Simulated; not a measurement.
# ScRh3, r2SCAN with spin-orbit coupling: a self-consistent calculation at fixed positions

Program: an electronic-structure code (development build), plane waves with its own PAW datasets. The cell is a known structure type with other elements put in, then strained and with its atoms displaced. It was generated, and needn't be a real material.

## Input

Lengths are in Å, energies in eV and positions fractional. Keys for the starting density, mixing and convergence are left out.

```yaml
crystal:
  lattice:
    - [3.916209, 0.008821, -0.000758]
    - [0.008821, 3.901049, -0.005567]
    - [-0.000758, -0.005567, 3.917574]
  atoms:
    - { symbol: Sc, position: [0.043467, 0.007169, 0.93614] }
    - { symbol: Rh, position: [0.080863, 0.459035, 0.519963], spin: 1, spin_axis: [-0.00019, -0.00142, 1.0] }
    - { symbol: Rh, position: [0.485379, 0.030139, 0.492254], spin: 1, spin_axis: [-0.00019, -0.00142, 1.0] }
    - { symbol: Rh, position: [0.478949, 0.566704, 0.992258], spin: 1, spin_axis: [-0.00019, -0.00142, 1.0] }
kpoints:
  mp_grid: { grid: [5, 5, 5], shift: [0.5, 0.5, 0.0] }
magnetization:
  noncollinear: true
  spin_orbit: true
scf:
  occupations: { method: fermi_dirac }
hamiltonian:
  pseudopotentials: { kind: paw_fr }
  xc: r2scan
basis:
  ecutwfc: 500
```

## Result

- Free energy: -21365.9283 eV per cell, -5341.4821 eV per atom (its zero depends on the PAW datasets)
- Energy extrapolated to zero smearing: -21365.8700 eV per cell
- Valence electrons: 62
- k-points at the start of the run: 125
- Spin: spinor wavefunctions, with every site's spin moment under 0.01 μB

Electrons near each atom are the smooth valence density's integral over a sphere (radii in Å: Sc 1.40, Rh 1.40). The spheres may overlap, only waves up to 11 Å⁻¹ are summed, and the values aren't ionic charges.

| Atom | Electrons |
|---|---|
| Sc 1 | 10.12 |
| Rh 2 | 16.65 |
| Rh 3 | 16.59 |
| Rh 4 | 16.51 |

Long-wave Fourier components of the smooth valence density, as the integral over the cell of the density times exp(-iG·r), in electrons:

| h k l | d, Å | Re | Im |
|---|---|---|---|
| 0 0 1 | 3.918 | -5.62 | 4.68 |
| 1 0 0 | 3.916 | -6.89 | -11.2 |
| 0 1 0 | 3.901 | -3.81 | -0.79 |
| 1 0 -1 | 2.770 | -4.67 | -0.41 |
| 1 1 0 | 2.770 | -4.41 | -1.27 |
| 1 0 1 | 2.769 | -2.12 | 6.27 |
| 0 1 -1 | 2.768 | -4.06 | 8.05 |
| 0 1 1 | 2.760 | -3.75 | 8.43 |
| 1 -1 0 | 2.758 | -2.55 | 8.01 |
| 1 1 -1 | 2.264 | 26.8 | -7.86 |
| 1 1 1 | 2.259 | 27.8 | -4.77 |
| 1 -1 1 | 2.257 | 23.6 | 1.70 |
| 1 -1 -1 | 2.253 | 24.7 | -1.86 |
| 0 0 2 | 1.959 | 21.8 | 2.48 |

This state isn't known to be the ground state.
